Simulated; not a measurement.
# C2SiF8, B3LYP: a self-consistent calculation at fixed positions

Program: an electronic-structure code (development build), plane waves with its own PAW datasets. The system is an isolated atom, molecule or cluster in a periodic box.

## Input

Lengths are in Å, energies in eV and positions fractional. Keys for the starting density, mixing and convergence are left out.

```yaml
crystal:
  lattice:
    - [15.316159, 0.0, 0.0]
    - [0.0, 14.975453, 0.0]
    - [0.0, 0.0, 16.295455]
  atoms:
    - { symbol: C, position: [0.569601275, 0.471169702, 0.519506361] }
    - { symbol: Si, position: [0.461261382, 0.50477078, 0.463284961] }
    - { symbol: C, position: [0.545831963, 0.458117117, 0.602125806] }
    - { symbol: F, position: [0.621570677, 0.529162769, 0.508845427] }
    - { symbol: F, position: [0.586402856, 0.38703894, 0.489123995] }
    - { symbol: F, position: [0.378429323, 0.434388185, 0.486759546] }
    - { symbol: F, position: [0.439450698, 0.61296106, 0.474420199] }
    - { symbol: F, position: [0.482033897, 0.487380364, 0.355687127] }
    - { symbol: F, position: [0.617938071, 0.443779711, 0.644312873] }
    - { symbol: F, position: [0.515616279, 0.53594743, 0.63800383] }
    - { symbol: F, position: [0.490487973, 0.397862314, 0.612488453] }
kpoints:
  mp_grid: { grid: [1, 1, 1], shift: [0, 0, 0] }
magnetization:
  spin_polarized: false
scf:
  occupations: { method: fixed }
hamiltonian:
  pseudopotentials: { kind: paw }
  xc: b3lyp
basis:
  ecutwfc: 420
```

## Result

- Free energy: -7629.1332 eV per cell, -693.5576 eV per atom (its zero depends on the PAW datasets)
- Valence electrons: 68
- k-points at the start of the run: 1
- Spin: not polarised

Electrons near each atom are the smooth valence density's integral over a sphere (radii in Å: C 1.06, Si 1.40, F 0.96). The spheres may overlap, only waves up to 11 Å⁻¹ are summed, and the values aren't ionic charges.

| Atom | Electrons |
|---|---|
| C 1 | 6.09 |
| Si 2 | 5.23 |
| C 3 | 6.34 |
| F 4 | 7.07 |
| F 5 | 6.84 |
| F 6 | 6.74 |
| F 7 | 6.75 |
| F 8 | 6.69 |
| F 9 | 6.92 |
| F 10 | 6.85 |
| F 11 | 6.99 |

Long-wave Fourier components of the smooth valence density, as its integral over the cell times exp(-iG·r), in electrons:

| h k l | d, Å | Re | Im |
|---|---|---|---|
| 0 0 1 | 16.296 | -56.5 | 9.88 |
| 1 0 0 | 15.316 | -59.1 | 6.94 |
| 0 1 0 | 14.976 | -60.6 | -8.66 |
| 1 0 1 | 11.160 | 42.2 | -13.5 |
| 1 0 -1 | 11.160 | 55.0 | 3.35 |
| 0 1 1 | 11.026 | 53.7 | -1.93 |
| 0 1 -1 | 11.026 | 46.2 | 15.6 |
| 1 1 0 | 10.708 | 55.5 | 0.38 |
| 1 -1 0 | 10.708 | 49.6 | -13.7 |
| 1 1 1 | 8.949 | -42.4 | 7.69 |
| 1 1 -1 | 8.949 | -48.0 | -8.88 |
| 1 -1 1 | 8.949 | -31.3 | 16.9 |
| 1 -1 -1 | 8.949 | -49.7 | 3.96 |
| 0 0 2 | 8.148 | 30.4 | -12.7 |

This state isn't known to be the ground state.
